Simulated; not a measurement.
# I3CsGe, a composed functional: a self-consistent calculation at fixed positions

Program: an electronic-structure code (development build), plane waves with its own PAW datasets. The cell is strained, with displaced atoms. It was generated, and needn't be a real material.

## Input

Lengths are in Å, energies in eV and positions fractional. Keys for the starting density, mixing and convergence are left out.

```yaml
crystal:
  lattice:
    - [4.232713, 2.388707, 3.573877]
    - [-4.278702, 2.490843, 3.558539]
    - [0.065458, -4.822642, 3.527376]
  atoms:
    - { symbol: I, position: [0.508278, 0.994926, 0.509433] }
    - { symbol: I, position: [0.505511, 0.514582, 0.008597] }
    - { symbol: I, position: [0.015735, 0.514464, 0.533084] }
    - { symbol: Cs, position: [0.0209, 0.003269, 0.006508] }
    - { symbol: Ge, position: [0.556889, 0.555612, 0.558484] }
kpoints:
  mp_grid: { grid: [3, 3, 3], shift: [0.5, 0.0, 0.5] }
magnetization:
  spin_polarized: false
scf:
  occupations: { method: fermi_dirac }
  lower_state_search: "off"
hamiltonian:
  pseudopotentials: { kind: paw }
  xc: { exchange: { rpbe: 0.74, slater: 0.26 }, correlation: lda }
basis:
  ecutwfc: 420
```

## Result

- Free energy: -32562.5355 eV per cell, -6512.5071 eV per atom (its zero depends on the PAW datasets)
- Energy extrapolated to zero smearing: -32562.5354 eV per cell
- Valence electrons: 74
- k-points at the start of the run: 14
- Spin: not polarised

Electrons near each atom are the smooth valence density's integral over a sphere (radii in Å: I 1.40, Cs 1.40, Ge 1.40). The spheres may overlap, only waves up to 11 Å⁻¹ are summed, and the values aren't ionic charges.

| Atom | Electrons |
|---|---|
| I 1 | 15.13 |
| I 2 | 15.15 |
| I 3 | 15.15 |
| Cs 4 | 6.68 |
| Ge 5 | 12.60 |

Long-wave Fourier components of the smooth valence density, as its integral over the cell times exp(-iG·r), in electrons:

| h k l | d, Å | Re | Im |
|---|---|---|---|
| 0 1 0 | 6.096 | -19.8 | 7.27 |
| 1 0 0 | 6.028 | -19.9 | 3.29 |
| 0 0 1 | 5.971 | -19.4 | 7.29 |
| 1 0 1 | 4.324 | 0.96 | -4.71 |
| 1 1 0 | 4.319 | 0.68 | -7.00 |
| 0 1 1 | 4.280 | 0.09 | -9.26 |
| 1 -1 0 | 4.255 | 3.21 | 1.27 |
| 0 1 -1 | 4.252 | 3.20 | 1.12 |
| 1 0 -1 | 4.164 | 3.22 | -1.89 |
| 1 1 1 | 3.553 | 32.5 | 0.95 |
| 1 -1 1 | 3.502 | 28.2 | -0.83 |
| 1 1 -1 | 3.448 | 28.0 | 2.84 |
| 1 -1 -1 | 3.429 | 27.7 | -0.66 |
| 0 2 0 | 3.048 | 41.0 | -9.37 |

This state isn't known to be the ground state.
